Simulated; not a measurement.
# TeO2Tb2, a composed functional: a self-consistent calculation at fixed positions

Program: an electronic-structure code (development build), plane waves with its own PAW datasets. The cell is a slab in vacuum. It was generated, and needn't be a real material.

## Input

Lengths are in Å, energies in eV and positions fractional. Keys for the starting density, mixing and convergence are left out.

```yaml
crystal:
  lattice:
    - [3.905083, 0.0, 0.0]
    - [1.79128, -6.568844, 0.0]
    - [0.0, 0.0, 15.901026]
  atoms:
    - { symbol: Te, position: [0.962857, 0.051398, 0.11834], spin: 0.0 }
    - { symbol: O, position: [0.258041, 0.552185, 0.066919], spin: 0.0 }
    - { symbol: O, position: [0.674049, 0.655657, 0.166991], spin: 0.0 }
    - { symbol: Tb, position: [0.271556, 0.473434, 0.191208], spin: 6.0 }
    - { symbol: Tb, position: [0.612498, 0.705146, 0.020292], spin: -6.0 }
kpoints:
  mp_grid: { grid: [5, 3, 1], shift: [0.5, 0.0, 0.0] }
magnetization:
  spin_polarized: true
scf:
  occupations: { method: fermi_dirac }
hamiltonian:
  pseudopotentials: { kind: paw }
  xc: { exchange: { rpbe: 0.64, rpw86: 0.36 }, correlation: pbe }
basis:
  ecutwfc: 420
```

## Result

- Free energy: -28098.1527 eV per cell, -5619.6305 eV per atom (its zero depends on the PAW datasets)
- Energy extrapolated to zero smearing: -28098.0168 eV per cell
- Valence electrons: 66
- k-points at the start of the run: 8
- Spin: collinear
- Total spin moment of the cell: about 0.0 μB

Electrons near each atom are the smooth valence density's integral over a sphere (radii in Å: Te 1.40, O 0.95, Tb 1.40). The spheres may overlap, only waves up to 11 Å⁻¹ are summed, and the values aren't ionic charges. The spin moments are the program's own, from other spheres that don't overlap.

| Atom | Electrons | Spin moment, μB |
|---|---|---|
| Te 1 | 14.03 | 0.01 |
| O 2 | 5.73 | 0.01 |
| O 3 | 5.60 | 0.02 |
| Tb 4 | 16.87 | 5.61 |
| Tb 5 | 16.82 | -5.54 |

Long-wave Fourier components of the smooth valence density, as its integral over the cell times exp(-iG·r), in electrons:

| h k l | d, Å | Re | Im |
|---|---|---|---|
| 0 0 1 | 15.901 | 45.1 | -38.0 |
| 0 0 2 | 7.950 | 6.15 | -40.4 |
| 0 1 0 | 6.569 | -16.0 | 15.2 |
| 0 1 1 | 6.071 | -5.60 | 26.6 |
| 0 1 -1 | 6.071 | -8.65 | 3.68 |
| 0 0 3 | 5.300 | -11.6 | -14.9 |
| 0 1 2 | 5.064 | 9.30 | 20.1 |
| 0 1 -2 | 5.064 | 2.75 | 8.73 |
| 0 1 3 | 4.125 | 8.16 | 4.29 |
| 0 1 -3 | 4.125 | -1.24 | 21.6 |
| 0 0 4 | 3.975 | -1.05 | 4.42 |
| 1 0 0 | 3.768 | -3.65 | -2.48 |
| 1 1 0 | 3.717 | 4.64 | 0.40 |
| 1 0 1 | 3.666 | -11.4 | 1.04 |

This state isn't known to be the ground state. An open f shell has many self-consistent states, and a run often ends in a higher one.
